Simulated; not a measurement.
# Tb2O4, PBE +U: a self-consistent calculation at fixed positions

Program: an electronic-structure code (development build), plane waves with its own PAW datasets. The cell is a known structure type with other elements put in, at an estimated volume. It was generated, and needn't be a real material.

## Input

Lengths are in Å, energies in eV and positions fractional. Keys for the starting density, mixing and convergence are left out.

```yaml
crystal:
  lattice:
    - [2.59788039, 2.59788039, 0.0]
    - [-2.59788039, 2.59788039, 0.0]
    - [0.0, 0.0, 5.19576078]
  symmetry: { detect: false, time_reversal: true }
  atoms:
    - { symbol: Tb, position: [0.0, 0.0, 0.0], spin: 7.0 }
    - { symbol: Tb, position: [0.5, 0.5, 0.5], spin: -7.0 }
    - { symbol: O, position: [0.5, 0.0, 0.25] }
    - { symbol: O, position: [0.0, 0.5, 0.75] }
    - { symbol: O, position: [0.5, 0.0, 0.75] }
    - { symbol: O, position: [0.0, 0.5, 0.25] }
kpoints:
  mp_grid: { grid: [5, 5, 4], shift: [0.5, 0.5, 0.0] }
magnetization:
  spin_polarized: true
scf:
  occupations: { method: gaussian, width: 0.0136 }
  lower_state_search: "off"
hamiltonian:
  pseudopotentials: { kind: paw }
  xc: pbe
  hubbard:
    projectors: all-electron-ortho-atomic
    sites: [{ l: f, u_eff: 5.85, site: 0 }, { l: f, u_eff: 5.85, site: 1 }]
basis:
  ecutwfc: 420
```

## Result

- Free energy: -22161.9495 eV per cell, -3693.6582 eV per atom (its zero depends on the PAW datasets)
- Energy extrapolated to zero smearing: -22161.9495 eV per cell
- Valence electrons: 62
- k-points at the start of the run: 51
- Spin: collinear
- Total spin moment of the cell: about 0.0 μB

Electrons near each atom are the smooth valence density's integral over a sphere (radii in Å: Tb 1.40, O 0.95). The spheres may overlap, only waves up to 11 Å⁻¹ are summed, and the values aren't ionic charges. The spin moments are the program's own, from other spheres that don't overlap.

| Atom | Electrons | Spin moment, μB |
|---|---|---|
| Tb 1 | 16.94 | 6.37 |
| Tb 2 | 16.94 | -6.37 |
| O 3 | 5.75 | 0.00 |
| O 4 | 5.75 | 0.00 |
| O 5 | 5.75 | 0.00 |
| O 6 | 5.75 | 0.00 |

Long-wave Fourier components of the smooth valence density, as its integral over the cell times exp(-iG·r), in electrons:

| h k l | d, Å | Re | Im |
|---|---|---|---|
| 0 1 1 | 3.000 | 22.8 | 0.00 |
| 0 1 -1 | 3.000 | 22.8 | 0.00 |
| 1 0 1 | 3.000 | 22.8 | 0.00 |
| 1 0 -1 | 3.000 | 22.8 | 0.00 |
| 0 0 2 | 2.598 | 3.72 | 0.00 |
| 1 1 0 | 2.598 | 3.73 | 0.00 |
| 1 -1 0 | 2.598 | 3.73 | 0.00 |
| 0 2 0 | 1.837 | 23.8 | 0.00 |
| 1 1 2 | 1.837 | 23.8 | 0.00 |
| 1 1 -2 | 1.837 | 23.8 | 0.00 |
| 1 -1 2 | 1.837 | 23.8 | 0.00 |
| 1 -1 -2 | 1.837 | 23.8 | 0.00 |
| 2 0 0 | 1.837 | 23.8 | 0.00 |
| 0 1 3 | 1.567 | 9.81 | 0.00 |

This state isn't known to be the ground state. An open f shell has many self-consistent states, and a run often ends in a higher one.
